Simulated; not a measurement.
# ZrSn2, RPBE: a self-consistent calculation at fixed positions

Program: an electronic-structure code (development build), plane waves with its own PAW datasets. The cell is a known structure type with other elements put in, at an estimated volume. It was generated, and needn't be a real material.

## Input

Lengths are in Å, energies in eV and positions fractional. Keys for the starting density, mixing and convergence are left out.

```yaml
crystal:
  lattice:
    - [2.268529, 3.929205, 0.0]
    - [-2.268529, 3.929205, 0.0]
    - [0.0, 0.0, 4.343176]
  atoms:
    - { symbol: Zr, position: [0.0, 0.0, 0.0] }
    - { symbol: Sn, position: [0.3333, 0.3334, 0.5] }
    - { symbol: Sn, position: [0.6666, 0.6667, 0.5] }
kpoints:
  mp_grid: { grid: [5, 5, 4], shift: [0.0, 0.0, 0.0] }
magnetization:
  spin_polarized: false
scf:
  occupations: { method: fermi_dirac }
  lower_state_search: "off"
hamiltonian:
  pseudopotentials: { kind: paw }
  xc: rpbe
basis:
  ecutwfc: 420
```

## Result

- Free energy: -16254.5078 eV per cell, -5418.1693 eV per atom (its zero depends on the PAW datasets)
- Energy extrapolated to zero smearing: -16254.4692 eV per cell
- Valence electrons: 40
- k-points at the start of the run: 27
- Spin: not polarised

Electrons near each atom are the smooth valence density's integral over a sphere (radii in Å: Zr 1.40, Sn 1.40). The spheres may overlap, only waves up to 11 Å⁻¹ are summed, and the values aren't ionic charges.

| Atom | Electrons |
|---|---|
| Zr 1 | 9.79 |
| Sn 2 | 12.49 |
| Sn 3 | 12.49 |

Long-wave Fourier components of the smooth valence density, as its integral over the cell times exp(-iG·r), in electrons:

| h k l | d, Å | Re | Im |
|---|---|---|---|
| 0 0 1 | 4.343 | -12.8 | 0.00 |
| 1 0 0 | 3.929 | -2.33 | 0.00 |
| 0 1 0 | 3.929 | -2.33 | 0.00 |
| 1 1 0 | 3.929 | -2.33 | 0.00 |
| 0 1 1 | 2.914 | 13.5 | 0.00 |
| 0 1 -1 | 2.914 | 13.5 | 0.00 |
| 1 0 1 | 2.914 | 13.5 | 0.00 |
| 1 0 -1 | 2.914 | 13.5 | 0.00 |
| 1 1 1 | 2.914 | 13.5 | 0.00 |
| 1 1 -1 | 2.914 | 13.5 | 0.00 |
| 1 -1 0 | 2.268 | 16.2 | 0.01 |
| 2 1 0 | 2.268 | 16.2 | 0.00 |
| 1 2 0 | 2.268 | 16.2 | 0.00 |
| 0 0 2 | 2.172 | 15.3 | 0.00 |

This state isn't known to be the ground state.
